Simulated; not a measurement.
# H2Cr, a composed functional: a self-consistent calculation at fixed positions

Program: an electronic-structure code (development build), plane waves with its own PAW datasets. The cell is strained, with displaced atoms. It was generated, and needn't be a real material.

## Input

Lengths are in Å, energies in eV and positions fractional. Keys for the starting density, mixing and convergence are left out.

```yaml
crystal:
  lattice:
    - [-0.034183, 1.830872, 1.779275]
    - [1.901705, -0.101533, 1.846625]
    - [1.907894, 1.904411, -0.107721]
  atoms:
    - { symbol: H, position: [0.281468, 0.230991, 0.256593] }
    - { symbol: H, position: [0.765307, 0.735556, 0.74692] }
    - { symbol: Cr, position: [0.007865, 0.036521, 0.005119] }
kpoints:
  mp_grid: { grid: [8, 8, 8], shift: [0.5, 0.5, 0.5] }
magnetization:
  spin_polarized: false
scf:
  occupations: { method: cold, width: 0.298 }
  lower_state_search: "off"
hamiltonian:
  pseudopotentials: { kind: paw }
  xc: { exchange: { rpw86: 0.75, slater: 0.25 }, correlation: lyp }
basis:
  ecutwfc: 420
```

## Result

- Free energy: -3405.7604 eV per cell, -1135.2535 eV per atom (its zero depends on the PAW datasets)
- Energy extrapolated to zero smearing: -3405.7599 eV per cell
- Valence electrons: 16
- k-points at the start of the run: 256
- Spin: not polarised

Electrons near each atom are the smooth valence density's integral over a sphere (radii in Å: H 0.66, Cr 1.40). The spheres may overlap, only waves up to 11 Å⁻¹ are summed, and the values aren't ionic charges.

| Atom | Electrons |
|---|---|
| H 1 | 0.94 |
| H 2 | 0.91 |
| Cr 3 | 14.97 |

Long-wave Fourier components of the smooth valence density, as the integral over the cell of the density times exp(-iG·r), in electrons:

| h k l | d, Å | Re | Im |
|---|---|---|---|
| 0 0 1 | 2.268 | 7.53 | -0.25 |
| 0 1 0 | 2.257 | 7.35 | -1.73 |
| 1 0 0 | 2.152 | 7.08 | -0.34 |
| 1 1 1 | 2.100 | 6.68 | -2.14 |
| 0 1 1 | 1.921 | 5.21 | -1.74 |
| 1 0 1 | 1.912 | 5.39 | -0.37 |
| 1 1 0 | 1.861 | 4.99 | -1.65 |
| 0 1 -1 | 1.400 | 4.42 | -0.70 |
| 1 -1 0 | 1.366 | 4.19 | 0.53 |
| 1 0 -1 | 1.352 | 4.18 | -0.14 |
| 1 1 2 | 1.345 | 3.91 | -1.24 |
| 1 2 1 | 1.322 | 3.49 | -1.77 |
| 2 1 1 | 1.276 | 3.46 | -1.23 |
| 1 -1 1 | 1.184 | 2.68 | 0.40 |

This state isn't known to be the ground state. Spin polarisation was switched off, and a magnetic state may lie much lower.
